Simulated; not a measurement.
# Zn2Tl2Se4, r2SCAN: a self-consistent calculation at fixed positions

Program: an electronic-structure code (development build), plane waves with its own PAW datasets. The cell is a known structure type with other elements put in, at an estimated volume. It was generated, and needn't be a real material.

## Input

Lengths are in Å, energies in eV and positions fractional. Keys for the starting density, mixing and convergence are left out.

```yaml
crystal:
  lattice:
    - [-3.938196, 3.938196, 3.339298]
    - [3.938196, -3.938196, 3.339298]
    - [3.938196, 3.938196, -3.339298]
  atoms:
    - { symbol: Zn, position: [0.75, 0.25, 0.5] }
    - { symbol: Zn, position: [0.25, 0.75, 0.5] }
    - { symbol: Tl, position: [0.25, 0.25, 0.0] }
    - { symbol: Tl, position: [0.75, 0.75, 0.0] }
    - { symbol: Se, position: [0.6714, 0.1714, 0.8428] }
    - { symbol: Se, position: [0.1714, 0.3286, 0.5] }
    - { symbol: Se, position: [0.3286, 0.8286, 0.1572] }
    - { symbol: Se, position: [0.8286, 0.6714, 0.5] }
kpoints:
  mp_grid: { grid: [4, 4, 3], shift: [0.5, 0.5, 0.0] }
magnetization:
  spin_polarized: false
scf:
  occupations: { method: fermi_dirac, width: 0.039 }
  lower_state_search: "off"
hamiltonian:
  pseudopotentials: { kind: paw }
  xc: r2scan
basis:
  ecutwfc: 500
```

## Result

- Free energy: -51484.0797 eV per cell, -6435.5100 eV per atom (its zero depends on the PAW datasets)
- Energy extrapolated to zero smearing: -51484.0642 eV per cell
- Valence electrons: 114
- k-points at the start of the run: 16
- Spin: not polarised

Electrons near each atom are the smooth valence density's integral over a sphere (radii in Å: Zn 1.40, Tl 1.40, Se 1.40). The spheres may overlap, only waves up to 11 Å⁻¹ are summed, and the values aren't ionic charges.

| Atom | Electrons |
|---|---|
| Zn 1 | 11.17 |
| Zn 2 | 11.17 |
| Tl 3 | 11.09 |
| Tl 4 | 11.09 |
| Se 5 | 14.94 |
| Se 6 | 14.94 |
| Se 7 | 14.94 |
| Se 8 | 14.94 |

Long-wave Fourier components of the smooth valence density, as its integral over the cell times exp(-iG·r), in electrons:

| h k l | d, Å | Re | Im |
|---|---|---|---|
| 1 -1 0 | 5.569 | -12.9 | 0.00 |
| 0 0 1 | 5.569 | -12.9 | 0.00 |
| 1 -1 -1 | 3.938 | 8.65 | 0.00 |
| 1 -1 1 | 3.938 | 8.65 | 0.00 |
| 1 1 -1 | 3.339 | 13.4 | 0.00 |
| 0 1 1 | 3.116 | 32.8 | 0.00 |
| 0 1 -2 | 3.116 | -32.8 | 0.00 |
| 1 0 1 | 3.116 | -32.8 | 0.00 |
| 1 0 -2 | 3.116 | 32.8 | 0.00 |
| 1 -2 0 | 3.116 | -32.8 | 0.00 |
| 1 -2 1 | 3.116 | 32.8 | 0.00 |
| 2 -1 0 | 3.116 | 32.8 | 0.00 |
| 2 -1 -1 | 3.116 | -32.8 | 0.00 |
| 0 2 -1 | 2.864 | -6.25 | 0.00 |

This state isn't known to be the ground state.
